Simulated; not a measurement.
# La2Pd2K2O6, a composed functional: a self-consistent calculation at fixed positions

Program: an electronic-structure code (development build), plane waves with its own PAW datasets. The cell is a slab in vacuum. It was generated, and needn't be a real material.

## Input

Lengths are in Å, energies in eV and positions fractional. Keys for the starting density, mixing and convergence are left out.

```yaml
crystal:
  lattice:
    - [3.971276, 0.0, 0.0]
    - [-1.749322, 6.936772, 0.0]
    - [0.0, 0.0, 17.765285]
  atoms:
    - { symbol: La, position: [0.789765, 0.471853, 0.240706] }
    - { symbol: La, position: [0.529477, 0.919602, 0.300595] }
    - { symbol: Pd, position: [0.194493, 0.238697, 0.359986], spin: 1.0 }
    - { symbol: Pd, position: [0.089723, 0.132194, 0.165769], spin: 1.0 }
    - { symbol: K, position: [0.423128, 0.779137, 0.07958] }
    - { symbol: K, position: [0.691613, 0.318473, 0.030887] }
    - { symbol: O, position: [0.941906, 0.820659, 0.212869] }
    - { symbol: O, position: [0.339127, 0.554671, 0.318189] }
    - { symbol: O, position: [0.601782, 0.091458, 0.177918] }
    - { symbol: O, position: [0.66462, 0.262561, 0.360313] }
    - { symbol: O, position: [0.192733, 0.387735, 0.154606] }
    - { symbol: O, position: [0.107826, 0.957798, 0.393438] }
kpoints:
  mp_grid: { grid: [5, 3, 1], shift: [0.0, 0.0, 0.0] }
magnetization:
  spin_polarized: true
scf:
  occupations: { method: cold, width: 0.0782 }
hamiltonian:
  pseudopotentials: { kind: paw }
  xc:
    exchange: { pbe: { weight: 1.0, kappa: 0.464, mu: 0.1056 } }
    correlation: pbesol
basis:
  ecutwfc: 420
```

## Result

- Free energy: -32429.3298 eV per cell, -2702.4442 eV per atom (its zero depends on the PAW datasets)
- Energy extrapolated to zero smearing: -32429.3269 eV per cell
- Valence electrons: 112
- k-points at the start of the run: 8
- Spin: collinear
- Total spin moment of the cell: about 1.0 μB

Electrons near each atom are the smooth valence density's integral over a sphere (radii in Å: La 1.40, Pd 1.40, K 1.40, O 0.95). The spheres may overlap, only waves up to 11 Å⁻¹ are summed, and the values aren't ionic charges. The spin moments are the program's own, from other spheres that don't overlap.

| Atom | Electrons | Spin moment, μB |
|---|---|---|
| La 1 | 8.23 | 0.00 |
| La 2 | 8.20 | 0.00 |
| Pd 3 | 17.53 | 0.21 |
| Pd 4 | 17.92 | 0.02 |
| K 5 | 7.82 | 0.01 |
| K 6 | 7.82 | 0.01 |
| O 7 | 5.54 | 0.01 |
| O 8 | 5.54 | 0.01 |
| O 9 | 5.64 | 0.01 |
| O 10 | 5.64 | 0.17 |
| O 11 | 5.70 | 0.02 |
| O 12 | 5.48 | 0.07 |

Long-wave Fourier components of the smooth valence density, as its integral over the cell times exp(-iG·r), in electrons:

| h k l | d, Å | Re | Im |
|---|---|---|---|
| 0 0 1 | 17.765 | 7.39 | -85.5 |
| 0 0 2 | 8.883 | -31.3 | -0.53 |
| 0 1 0 | 6.937 | 12.1 | -28.9 |
| 0 1 1 | 6.462 | -22.0 | -8.35 |
| 0 1 -1 | 6.462 | 19.0 | 12.3 |
| 0 0 3 | 5.922 | 7.65 | -8.79 |
| 0 1 2 | 5.467 | 1.32 | 0.27 |
| 0 1 -2 | 5.467 | -9.18 | 6.54 |
| 0 1 3 | 4.504 | -20.6 | -8.68 |
| 0 1 -3 | 4.504 | 0.26 | 2.81 |
| 0 0 4 | 4.441 | -23.1 | -0.12 |
| 1 0 0 | 3.851 | 5.57 | -13.7 |
| 1 -1 0 | 3.782 | 11.7 | 5.67 |
| 1 0 1 | 3.763 | -13.9 | 0.90 |

This state isn't known to be the ground state.
